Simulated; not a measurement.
# CI2H2, r2SCAN: a self-consistent calculation at fixed positions

Program: an electronic-structure code (development build), plane waves with its own PAW datasets. The system is an isolated atom, molecule or cluster in a periodic box.

## Input

Lengths are in Å, energies in eV and positions fractional. Keys for the starting density, mixing and convergence are left out.

```yaml
crystal:
  lattice:
    - [12.581288, 0.0, 0.0]
    - [0.0, 11.609065, 0.0]
    - [0.0, 0.0, 12.084361]
  atoms:
    - { symbol: C, position: [0.543709342, 0.499157578, 0.471917056] }
    - { symbol: I, position: [0.378316541, 0.439960501, 0.464094182] }
    - { symbol: I, position: [0.621683459, 0.409999377, 0.606126508] }
    - { symbol: H, position: [0.580557286, 0.471859338, 0.393873492] }
    - { symbol: H, position: [0.545540139, 0.590000623, 0.486109158] }
kpoints:
  mp_grid: { grid: [1, 1, 1], shift: [0.0, 0.0, 0.0] }
magnetization:
  spin_polarized: false
scf:
  occupations: { method: fermi_dirac }
  lower_state_search: "off"
hamiltonian:
  pseudopotentials: { kind: paw }
  xc: r2scan
basis:
  ecutwfc: 500
```

## Result

- Free energy: -15338.8353 eV per cell, -3067.7671 eV per atom (its zero depends on the PAW datasets)
- Energy extrapolated to zero smearing: -15338.8353 eV per cell
- Valence electrons: 40
- k-points at the start of the run: 1
- Spin: not polarised

Electrons near each atom are the smooth valence density's integral over a sphere (radii in Å: C 1.06, I 1.40, H 0.66). The spheres may overlap, only waves up to 11 Å⁻¹ are summed, and the values aren't ionic charges.

| Atom | Electrons |
|---|---|
| C 1 | 4.11 |
| I 2 | 15.09 |
| I 3 | 15.11 |
| H 4 | 0.86 |
| H 5 | 0.90 |

Long-wave Fourier components of the smooth valence density, as its integral over the cell times exp(-iG·r), in electrons:

| h k l | d, Å | Re | Im |
|---|---|---|---|
| 1 0 0 | 12.581 | -29.2 | 1.70 |
| 0 0 1 | 12.084 | -34.3 | 5.17 |
| 0 1 0 | 11.609 | -34.5 | -14.5 |
| 1 0 1 | 8.715 | 16.3 | -2.87 |
| 1 0 -1 | 8.715 | 33.9 | 3.81 |
| 1 1 0 | 8.532 | 27.1 | 9.37 |
| 1 -1 0 | 8.532 | 23.5 | -10.7 |
| 0 1 1 | 8.372 | 33.6 | 8.25 |
| 0 1 -1 | 8.372 | 25.9 | 15.7 |
| 1 1 1 | 6.970 | -18.0 | -2.74 |
| 1 1 -1 | 6.970 | -27.1 | -16.0 |
| 1 -1 1 | 6.970 | -11.3 | 5.31 |
| 1 -1 -1 | 6.970 | -31.2 | 9.18 |
| 2 0 0 | 6.291 | 5.39 | -2.83 |

This state isn't known to be the ground state.
